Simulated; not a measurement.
# Mn3ZnN, PBE: a self-consistent calculation at fixed positions

Program: an electronic-structure code (development build), plane waves with its own PAW datasets. The cell matches entry 1009051 of the Crystallography Open Database, at 0.976 times its volume per atom.

## Input

Lengths are in Å, energies in eV and positions fractional. Keys for the starting density, mixing and convergence are left out.

```yaml
crystal:
  lattice:
    - [3.870151, 0.0, 0.0]
    - [0.0, 3.870151, 0.0]
    - [0.0, 0.0, 3.870151]
  atoms:
    - { symbol: Mn, position: [0.0, 0.5, 0.5] }
    - { symbol: Mn, position: [0.5, 0.0, 0.5] }
    - { symbol: Mn, position: [0.5, 0.5, 0.0] }
    - { symbol: Zn, position: [0.0, 0.0, 0.0] }
    - { symbol: "N", position: [0.5, 0.5, 0.5] }
kpoints:
  mp_grid: { grid: [5, 5, 5], shift: [0.0, 0.0, 0.0] }
magnetization:
  spin_polarized: false
scf:
  occupations: { method: fermi_dirac }
  lower_state_search: "off"
hamiltonian:
  pseudopotentials: { kind: paw }
  xc: pbe
basis:
  ecutwfc: 420
```

## Result

- Free energy: -15399.9282 eV per cell, -3079.9856 eV per atom (its zero depends on the PAW datasets)
- Energy extrapolated to zero smearing: -15399.7774 eV per cell
- Valence electrons: 62
- k-points at the start of the run: 10
- Spin: not polarised

Electrons near each atom are the smooth valence density's integral over a sphere (radii in Å: Mn 1.40, Zn 1.40, N 1.02). The spheres may overlap, only waves up to 11 Å⁻¹ are summed, and the values aren't ionic charges.

| Atom | Electrons |
|---|---|
| Mn 1 | 15.02 |
| Mn 2 | 15.02 |
| Mn 3 | 15.02 |
| Zn 4 | 11.45 |
| N 5 | 5.21 |

Long-wave Fourier components of the smooth valence density, as its integral over the cell times exp(-iG·r), in electrons:

| h k l | d, Å | Re | Im |
|---|---|---|---|
| 0 0 1 | 3.870 | -6.17 | 0.00 |
| 0 1 0 | 3.870 | -6.17 | 0.00 |
| 1 0 0 | 3.870 | -6.17 | 0.00 |
| 0 1 1 | 2.737 | 1.23 | 0.00 |
| 0 1 -1 | 2.737 | 1.23 | 0.00 |
| 1 0 1 | 2.737 | 1.23 | 0.00 |
| 1 0 -1 | 2.737 | 1.23 | 0.00 |
| 1 1 0 | 2.737 | 1.23 | 0.00 |
| 1 -1 0 | 2.737 | 1.23 | 0.00 |
| 1 1 1 | 2.234 | 29.4 | 0.00 |
| 1 1 -1 | 2.234 | 29.4 | 0.00 |
| 1 -1 1 | 2.234 | 29.4 | 0.00 |
| 1 -1 -1 | 2.234 | 29.4 | 0.00 |
| 0 0 2 | 1.935 | 29.8 | 0.00 |

This state isn't known to be the ground state.
